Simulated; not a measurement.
# NaScSe2, PBE with spin-orbit coupling: a self-consistent calculation at fixed positions

Program: an electronic-structure code (development build), plane waves with its own PAW datasets. The cell is a known structure type with other elements put in, then strained and with its atoms displaced. It was generated, and needn't be a real material.

## Input

Lengths are in Å, energies in eV and positions fractional. Keys for the starting density, mixing and convergence are left out.

```yaml
crystal:
  lattice:
    - [3.802666, -0.001732, 0.0613]
    - [-1.902833, 3.43934, -0.014629]
    - [-1.792765, 1.179938, 6.729305]
  atoms:
    - { symbol: Na, position: [0.993542, 0.997133, 0.996362] }
    - { symbol: Sc, position: [0.513332, 0.497242, 0.513141] }
    - { symbol: Se, position: [0.232464, 0.755205, 0.721308] }
    - { symbol: Se, position: [0.767214, 0.248229, 0.285019] }
kpoints:
  mp_grid: { grid: [6, 5, 3], shift: [0.5, 0.0, 0.5] }
magnetization:
  noncollinear: true
  spin_orbit: true
scf:
  occupations: { method: fermi_dirac, width: 0.0102 }
hamiltonian:
  pseudopotentials: { kind: paw_fr }
  xc: pbe
basis:
  ecutwfc: 420
```

## Result

- Free energy: -14567.0201 eV per cell, -3641.7550 eV per atom (its zero depends on the PAW datasets)
- Energy extrapolated to zero smearing: -14567.0201 eV per cell
- Valence electrons: 52
- k-points at the start of the run: 45
- Spin: spinor wavefunctions, with every site's spin moment under 0.01 μB

Electrons near each atom are the smooth valence density's integral over a sphere (radii in Å: Na 1.40, Sc 1.40, Se 1.40). The spheres may overlap, only waves up to 11 Å⁻¹ are summed, and the values aren't ionic charges.

| Atom | Electrons |
|---|---|
| Na 1 | 8.28 |
| Sc 2 | 9.59 |
| Se 3 | 15.22 |
| Se 4 | 15.15 |

Long-wave Fourier components of the smooth valence density, as its integral over the cell times exp(-iG·r), in electrons:

| h k l | d, Å | Re | Im |
|---|---|---|---|
| 0 0 1 | 6.752 | -7.12 | 1.06 |
| 0 1 0 | 3.385 | 0.58 | 0.01 |
| 0 0 2 | 3.376 | -7.93 | 0.05 |
| 1 0 0 | 3.299 | 2.70 | 0.84 |
| 1 -1 -1 | 3.272 | 1.77 | 0.19 |
| 0 1 1 | 3.265 | -9.17 | 0.55 |
| 1 -1 0 | 3.184 | -9.19 | -0.78 |
| 1 0 -1 | 3.129 | -9.13 | -0.36 |
| 0 1 -1 | 2.832 | 33.0 | 0.75 |
| 1 0 1 | 2.822 | 32.3 | -0.94 |
| 1 -1 -2 | 2.752 | 32.0 | 1.25 |
| 0 1 2 | 2.634 | 8.13 | 0.84 |
| 1 -1 1 | 2.602 | 7.24 | 1.24 |
| 1 0 -2 | 2.530 | 6.35 | -0.23 |

This state isn't known to be the ground state.
